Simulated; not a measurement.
# B2Sc3CdC4, PBE: a self-consistent calculation at fixed positions

Program: an electronic-structure code (development build), plane waves with its own PAW datasets. The cell is a crystal's, with a point defect. It was generated, and needn't be a real material.

## Input

Lengths are in Å, energies in eV and positions fractional. Keys for the starting density, mixing and convergence are left out.

```yaml
crystal:
  lattice:
    - [-1.710643, 1.692928, 5.431816]
    - [3.38478, 0.002538, -0.012165]
    - [0.005076, 6.781051, -0.001328]
  atoms:
    - { symbol: B, position: [0.012839, 0.991291, 0.978657] }
    - { symbol: B, position: [0.015288, 0.0469, 0.491258] }
    - { symbol: Sc, position: [0.673675, 0.315137, 0.335011] }
    - { symbol: Sc, position: [0.670819, 0.347145, 0.835485] }
    - { symbol: Cd, position: [0.285982, 0.654288, 0.175807] }
    - { symbol: Sc, position: [0.335505, 0.686108, 0.640931] }
    - { symbol: C, position: [0.281181, 0.122485, 0.927638] }
    - { symbol: C, position: [0.276811, 0.12475, 0.415971] }
    - { symbol: C, position: [0.717064, 0.81968, 0.556998] }
    - { symbol: C, position: [0.721363, 0.844348, 0.064641] }
kpoints:
  mp_grid: { grid: [4, 6, 3], shift: [0.5, 0.5, 0.5] }
magnetization:
  spin_polarized: false
scf:
  occupations: { method: fermi_dirac }
  lower_state_search: "off"
hamiltonian:
  pseudopotentials: { kind: paw }
  xc: pbe
total_charge: 1
basis:
  ecutwfc: 420
```

## Result

- Free energy: -15989.2497 eV per cell, -1598.9250 eV per atom (its zero depends on the PAW datasets)
- Energy extrapolated to zero smearing: -15989.2073 eV per cell
- Valence electrons: 74
- k-points at the start of the run: 36
- Spin: not polarised

Electrons near each atom are the smooth valence density's integral over a sphere (radii in Å: B 1.15, Sc 1.40, Cd 1.40, C 1.06). The spheres may overlap, only waves up to 11 Å⁻¹ are summed, and the values aren't ionic charges.

| Atom | Electrons |
|---|---|
| B 1 | 3.30 |
| B 2 | 3.30 |
| Sc 3 | 9.74 |
| Sc 4 | 9.70 |
| Cd 5 | 18.85 |
| Sc 6 | 9.76 |
| C 7 | 3.98 |
| C 8 | 4.07 |
| C 9 | 3.89 |
| C 10 | 3.81 |

Long-wave Fourier components of the smooth valence density, as its integral over the cell times exp(-iG·r), in electrons:

| h k l | d, Å | Re | Im |
|---|---|---|---|
| 0 0 1 | 6.473 | 2.23 | -9.05 |
| 1 0 0 | 5.426 | -15.1 | -9.22 |
| 1 0 1 | 4.947 | -7.98 | -2.90 |
| 1 0 -1 | 3.656 | 9.09 | -2.78 |
| 1 -1 0 | 3.238 | -10.7 | 3.66 |
| 0 0 2 | 3.237 | -6.41 | -4.81 |
| 1 0 2 | 3.236 | -11.9 | 5.08 |
| 0 1 0 | 3.225 | -7.74 | 6.67 |
| 1 -1 1 | 3.000 | 4.22 | 6.71 |
| 0 1 1 | 2.998 | 2.69 | 5.58 |
| 2 0 1 | 2.819 | -2.35 | 8.19 |
| 1 -1 -1 | 2.802 | -6.81 | -5.46 |
| 0 1 -1 | 2.786 | -6.56 | -1.97 |
| 2 0 0 | 2.713 | -26.5 | 0.30 |

This state isn't known to be the ground state.
